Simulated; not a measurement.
# S2Sr2, PBE: a self-consistent calculation at fixed positions

Program: an electronic-structure code (development build), plane waves with its own PAW datasets. The cell is strained, with displaced atoms. It was generated, and needn't be a real material.

## Input

Lengths are in Å, energies in eV and positions fractional. Keys for the starting density, mixing and convergence are left out.

```yaml
crystal:
  lattice:
    - [-3.065507, 6.274697, 2.961894]
    - [3.181716, 0.101967, 2.87417]
    - [3.138868, 3.101622, 0.144815]
  atoms:
    - { symbol: S, position: [0.942154, 0.984533, 0.000572] }
    - { symbol: S, position: [0.52092, 0.480238, 0.015942] }
    - { symbol: Sr, position: [0.310819, 0.749015, 0.447054] }
    - { symbol: Sr, position: [0.743271, 0.291891, 0.476173] }
kpoints:
  mp_grid: { grid: [3, 5, 5], shift: [0.0, 0.0, 0.0] }
magnetization:
  spin_polarized: false
scf:
  occupations: { method: fermi_dirac, width: 0.0659 }
  lower_state_search: "off"
hamiltonian:
  pseudopotentials: { kind: paw }
  xc: pbe
basis:
  ecutwfc: 420
```

## Result

- Free energy: -8899.6317 eV per cell, -2224.9079 eV per atom (its zero depends on the PAW datasets)
- Energy extrapolated to zero smearing: -8899.6317 eV per cell
- Valence electrons: 32
- k-points at the start of the run: 38
- Spin: not polarised

Electrons near each atom are the smooth valence density's integral over a sphere (radii in Å: S 1.32, Sr 1.40). The spheres may overlap, only waves up to 11 Å⁻¹ are summed, and the values aren't ionic charges.

| Atom | Electrons |
|---|---|
| S 1 | 5.37 |
| S 2 | 5.46 |
| Sr 3 | 8.05 |
| Sr 4 | 8.21 |

Long-wave Fourier components of the smooth valence density, as the integral over the cell of the density times exp(-iG·r), in electrons:

| h k l | d, Å | Re | Im |
|---|---|---|---|
| 1 0 0 | 7.001 | -3.63 | 3.30 |
| 0 1 1 | 3.797 | 2.58 | 0.64 |
| 1 0 1 | 3.620 | 1.20 | 2.18 |
| 1 1 1 | 3.593 | -4.44 | 1.85 |
| 2 0 0 | 3.500 | -3.49 | 4.76 |
| 0 1 0 | 3.428 | -1.45 | 0.04 |
| 1 -1 0 | 3.428 | -3.63 | 0.45 |
| 0 0 1 | 3.360 | -3.74 | -2.87 |
| 1 -1 -1 | 3.130 | 14.3 | -2.09 |
| 2 0 1 | 3.089 | 13.9 | 0.00 |
| 1 1 0 | 2.818 | 12.7 | -1.34 |
| 2 -1 0 | 2.818 | 4.22 | 1.28 |
| 2 1 1 | 2.813 | 0.93 | 1.84 |
| 1 0 -1 | 2.656 | 2.03 | -0.18 |

This state isn't known to be the ground state.
